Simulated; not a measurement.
# Co2O2, PBE +U: a self-consistent calculation at fixed positions

Program: an electronic-structure code (development build), plane waves with its own PAW datasets. The cell is a known structure type with other elements put in, at an estimated volume. It was generated, and needn't be a real material.

## Input

Lengths are in Å, energies in eV and positions fractional. Keys for the starting density, mixing and convergence are left out.

```yaml
crystal:
  lattice:
    - [4.25436606, 2.12718303, 2.12718303]
    - [2.12718303, 4.25436606, 2.12718303]
    - [2.12718303, 2.12718303, 4.25436606]
  atoms:
    - { symbol: Co, position: [0.0, 0.0, 0.0], spin: 3.0 }
    - { symbol: Co, position: [0.5, 0.5, 0.5], spin: -3.0 }
    - { symbol: O, position: [0.25, 0.25, 0.25] }
    - { symbol: O, position: [0.75, 0.75, 0.75] }
kpoints:
  mp_grid: { grid: [7, 7, 7], shift: [0.5, 0.5, 0.5] }
magnetization:
  spin_polarized: true
scf:
  occupations: { method: fermi_dirac, width: 0.0244 }
hamiltonian:
  pseudopotentials: { kind: paw }
  xc: pbe
  hubbard:
    projectors: all-electron-ortho-atomic
    sites: [{ species: Co, l: d, u_eff: 4.7 }]
basis:
  ecutwfc: 420
```

## Result

- Free energy: -11382.5263 eV per cell, -2845.6316 eV per atom (its zero depends on the PAW datasets)
- Energy extrapolated to zero smearing: -11382.5263 eV per cell
- Valence electrons: 46
- k-points at the start of the run: 44
- Spin: collinear
- Total spin moment of the cell: about 0.0 μB

Electrons near each atom are the smooth valence density's integral over a sphere (radii in Å: Co 1.39, O 0.95). The spheres may overlap, only waves up to 11 Å⁻¹ are summed, and the values aren't ionic charges. The spin moments are the program's own, from other spheres that don't overlap.

| Atom | Electrons | Spin moment, μB |
|---|---|---|
| Co 1 | 16.40 | 2.57 |
| Co 2 | 16.40 | -2.57 |
| O 3 | 5.72 | 0.00 |
| O 4 | 5.72 | 0.00 |

Long-wave Fourier components of the smooth valence density, as its integral over the cell times exp(-iG·r), in electrons:

| h k l | d, Å | Re | Im |
|---|---|---|---|
| 0 1 1 | 2.456 | 14.6 | 0.00 |
| 1 0 1 | 2.456 | 14.6 | 0.00 |
| 1 1 0 | 2.456 | 14.6 | 0.00 |
| 2 2 2 | 2.456 | 14.7 | 0.00 |
| 1 1 2 | 2.127 | 26.7 | 0.00 |
| 1 2 1 | 2.127 | 26.7 | 0.00 |
| 2 1 1 | 2.127 | 26.7 | 0.00 |
| 1 0 -1 | 1.504 | 17.8 | 0.00 |
| 1 -1 0 | 1.504 | 17.8 | 0.00 |
| 2 3 3 | 1.504 | 18.1 | 0.00 |
| 0 1 -1 | 1.504 | 17.8 | 0.00 |
| 3 2 3 | 1.504 | 18.1 | 0.00 |
| 3 3 2 | 1.504 | 18.1 | 0.00 |
| 1 2 3 | 1.283 | 9.13 | 0.00 |

This state isn't known to be the ground state.
